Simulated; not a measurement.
# O2Bi2Hf2, PBE0: a self-consistent calculation at fixed positions

Program: an electronic-structure code (development build), plane waves with its own PAW datasets. The cell is a known structure type with other elements put in, then strained and with its atoms displaced. It was generated, and needn't be a real material.

## Input

Lengths are in Å, energies in eV and positions fractional. Keys for the starting density, mixing and convergence are left out.

```yaml
crystal:
  lattice:
    - [3.453364, -0.066026, 0.093865]
    - [-0.066026, 3.690139, -0.015603]
    - [0.208588, -0.034674, 7.931392]
  atoms:
    - { symbol: O, position: [0.965322, 0.527131, 0.630633] }
    - { symbol: O, position: [0.485027, 0.987794, 0.382636] }
    - { symbol: Bi, position: [0.005551, 0.017866, 0.007566] }
    - { symbol: Bi, position: [0.467336, 0.495051, 0.989192] }
    - { symbol: Hf, position: [0.022504, 0.461744, 0.26204] }
    - { symbol: Hf, position: [0.54492, 0.968031, 0.73095] }
kpoints:
  mp_grid: { grid: [3, 3, 1], shift: [0, 0, 0] }
magnetization:
  spin_polarized: false
scf:
  occupations: { method: gaussian, width: 0.0505 }
hamiltonian:
  pseudopotentials: { kind: paw }
  xc: pbe0
basis:
  ecutwfc: 420
```

## Result

The hybrid ran on the mesh above. Its free energy and density were then corrected to a 5×5×3 mesh, by adding the change that a PBE run showed between the two meshes.

- Free energy: -57355.9979 eV per cell, -9559.3330 eV per atom (its zero depends on the PAW datasets)
- Valence electrons: 94
- k-points at the start of the run: 5
- Spin: not polarised

Electrons near each atom are the smooth valence density's integral over a sphere (radii in Å: O 0.95, Bi 1.40, Hf 1.40). The spheres may overlap, only waves up to 11 Å⁻¹ are summed, and the values aren't ionic charges.

| Atom | Electrons |
|---|---|
| O 1 | 5.52 |
| O 2 | 5.48 |
| Bi 3 | 14.04 |
| Bi 4 | 14.05 |
| Hf 5 | 23.97 |
| Hf 6 | 23.92 |

Long-wave Fourier components of the smooth valence density, as its integral over the cell times exp(-iG·r), in electrons:

| h k l | d, Å | Re | Im |
|---|---|---|---|
| 0 0 1 | 7.923 | 13.9 | 0.50 |
| 0 0 2 | 3.961 | -19.2 | -1.34 |
| 0 1 0 | 3.688 | 0.17 | -0.87 |
| 1 0 0 | 3.448 | 0.64 | 1.01 |
| 0 1 -1 | 3.353 | 7.34 | -30.5 |
| 0 1 1 | 3.335 | -9.65 | 26.0 |
| 1 0 1 | 3.225 | -7.29 | -32.4 |
| 1 0 -1 | 3.102 | 9.55 | 26.2 |
| 0 1 -2 | 2.709 | -0.82 | -1.23 |
| 0 1 2 | 2.690 | 2.43 | 0.55 |
| 1 0 2 | 2.672 | 1.56 | -7.82 |
| 0 0 3 | 2.641 | 27.6 | 0.30 |
| 1 -1 0 | 2.566 | -22.7 | 13.1 |
| 1 0 -2 | 2.535 | -3.84 | 0.09 |

This state isn't known to be the ground state.
